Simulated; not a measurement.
# PdO2Ag2, r2SCANh: a self-consistent calculation at fixed positions

Program: an electronic-structure code (development build), plane waves with its own PAW datasets. The cell is strained, with displaced atoms. It was generated, and needn't be a real material.

## Input

Lengths are in Å, energies in eV and positions fractional. Keys for the starting density, mixing and convergence are left out.

```yaml
crystal:
  lattice:
    - [-0.011047, 3.021203, -0.013256]
    - [4.426435, -0.016729, 0.043554]
    - [2.160377, 1.524047, -4.944135]
  atoms:
    - { symbol: Pd, position: [0.001581, 0.983354, 0.977986], spin: 1.0 }
    - { symbol: O, position: [0.358418, 0.869168, 0.235025] }
    - { symbol: O, position: [0.670474, 0.134518, 0.712652] }
    - { symbol: Ag, position: [0.294136, 0.365532, 0.296968] }
    - { symbol: Ag, position: [0.668614, 0.635595, 0.689949] }
kpoints:
  mp_grid: { grid: [4, 3, 2], shift: [0, 0, 0] }
magnetization:
  spin_polarized: true
scf:
  occupations: { method: gaussian, width: 0.0131 }
hamiltonian:
  pseudopotentials: { kind: paw }
  xc: r2scanh
basis:
  ecutwfc: 500
```

## Result

The hybrid ran on the mesh above. Its free energy and density were then corrected to a 6×5×4 mesh, by adding the change that an r2SCAN run showed between the two meshes.

- Free energy: -23325.5262 eV per cell, -4665.1052 eV per atom (its zero depends on the PAW datasets)
- Valence electrons: 68
- k-points at the start of the run: 14
- Spin: collinear, with every site's spin moment under 0.01 μB

Electrons near each atom are the smooth valence density's integral over a sphere (radii in Å: Pd 1.40, O 0.95, Ag 1.40). The spheres may overlap, only waves up to 11 Å⁻¹ are summed, and the values aren't ionic charges.

| Atom | Electrons |
|---|---|
| Pd 1 | 17.83 |
| O 2 | 5.72 |
| O 3 | 5.72 |
| Ag 4 | 18.06 |
| Ag 5 | 18.05 |

Long-wave Fourier components of the smooth valence density, as its integral over the cell times exp(-iG·r), in electrons:

| h k l | d, Å | Re | Im |
|---|---|---|---|
| 0 0 1 | 4.958 | 3.57 | 1.51 |
| 0 1 0 | 4.071 | 0.82 | 1.45 |
| 0 1 1 | 4.013 | 5.71 | 3.85 |
| 1 0 1 | 2.897 | -13.8 | -1.94 |
| 1 0 0 | 2.883 | -2.91 | -0.79 |
| 0 1 -1 | 2.673 | 25.5 | -0.18 |
| 0 1 2 | 2.624 | 26.0 | 3.65 |
| 1 -1 0 | 2.504 | 22.6 | 1.96 |
| 1 1 1 | 2.487 | 23.2 | 5.12 |
| 0 0 2 | 2.479 | -14.6 | -1.15 |
| 1 -1 1 | 2.251 | 8.13 | 0.13 |
| 1 0 2 | 2.240 | 29.7 | 6.78 |
| 1 1 0 | 2.226 | 1.86 | -0.30 |
| 1 0 -1 | 2.220 | 33.5 | -1.34 |

This state isn't known to be the ground state.
